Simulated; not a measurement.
# Hg2La2Cs2Se6, a composed functional: a self-consistent calculation at fixed positions

Program: an electronic-structure code (development build), plane waves with its own PAW datasets. The cell is strained, with displaced atoms. It was generated, and needn't be a real material.

## Input

Lengths are in Å, energies in eV and positions fractional. Keys for the starting density, mixing and convergence are left out.

```yaml
crystal:
  lattice:
    - [4.262457, -0.007805, -0.013594]
    - [2.145177, -7.642973, 0.031951]
    - [0.035236, 0.056197, -11.265272]
  atoms:
    - { symbol: Hg, position: [0.411741, 0.110526, 0.756461] }
    - { symbol: Hg, position: [0.538484, 0.919669, 0.253884] }
    - { symbol: La, position: [0.018067, 0.013854, 0.001431] }
    - { symbol: La, position: [0.996578, 0.981543, 0.513225] }
    - { symbol: Cs, position: [0.732366, 0.517215, 0.76493] }
    - { symbol: Cs, position: [0.261767, 0.479077, 0.2529] }
    - { symbol: Se, position: [0.365619, 0.254062, 0.929347] }
    - { symbol: Se, position: [0.61964, 0.755585, 0.442722] }
    - { symbol: Se, position: [0.627661, 0.725996, 0.046732] }
    - { symbol: Se, position: [0.361646, 0.249015, 0.549013] }
    - { symbol: Se, position: [0.016423, 0.86441, 0.743836] }
    - { symbol: Se, position: [0.954517, 0.123638, 0.253415] }
kpoints:
  mp_grid: { grid: [5, 3, 2], shift: [0.5, 0.5, 0.0] }
magnetization:
  spin_polarized: false
scf:
  occupations: { method: fermi_dirac }
  lower_state_search: "off"
hamiltonian:
  pseudopotentials: { kind: paw }
  xc: { exchange: { rpbe: 0.17, b88: 0.83 }, correlation: lyp }
basis:
  ecutwfc: 420
```

## Result

- Free energy: -84468.4368 eV per cell, -7039.0364 eV per atom (its zero depends on the PAW datasets)
- Energy extrapolated to zero smearing: -84468.4367 eV per cell
- Valence electrons: 176
- k-points at the start of the run: 16
- Spin: not polarised

Electrons near each atom are the smooth valence density's integral over a sphere (radii in Å: Hg 1.40, La 1.40, Cs 1.40, Se 1.40). The spheres may overlap, only waves up to 11 Å⁻¹ are summed, and the values aren't ionic charges.

| Atom | Electrons |
|---|---|
| Hg 1 | 18.88 |
| Hg 2 | 18.74 |
| La 3 | 8.20 |
| La 4 | 8.29 |
| Cs 5 | 6.72 |
| Cs 6 | 6.71 |
| Se 7 | 15.44 |
| Se 8 | 15.22 |
| Se 9 | 15.02 |
| Se 10 | 15.10 |
| Se 11 | 15.14 |
| Se 12 | 15.16 |

Long-wave Fourier components of the smooth valence density, as its integral over the cell times exp(-iG·r), in electrons:

| h k l | d, Å | Re | Im |
|---|---|---|---|
| 0 0 1 | 11.265 | -0.46 | 2.11 |
| 0 1 0 | 7.639 | 52.2 | -2.09 |
| 0 1 -1 | 6.352 | -21.0 | 0.26 |
| 0 1 1 | 6.293 | 13.1 | -3.23 |
| 0 0 2 | 5.632 | -16.3 | 5.96 |
| 0 1 -2 | 4.555 | -25.1 | 3.75 |
| 0 1 2 | 4.512 | -19.5 | 3.94 |
| 1 1 0 | 4.109 | -33.6 | -1.87 |
| 1 0 0 | 4.102 | -26.6 | -4.05 |
| 1 0 1 | 3.865 | 19.3 | 2.80 |
| 1 1 1 | 3.865 | -22.7 | -6.69 |
| 1 1 -1 | 3.856 | 24.7 | -0.59 |
| 1 0 -1 | 3.843 | -20.4 | -1.69 |
| 0 2 0 | 3.819 | -20.8 | -3.91 |

This state isn't known to be the ground state.
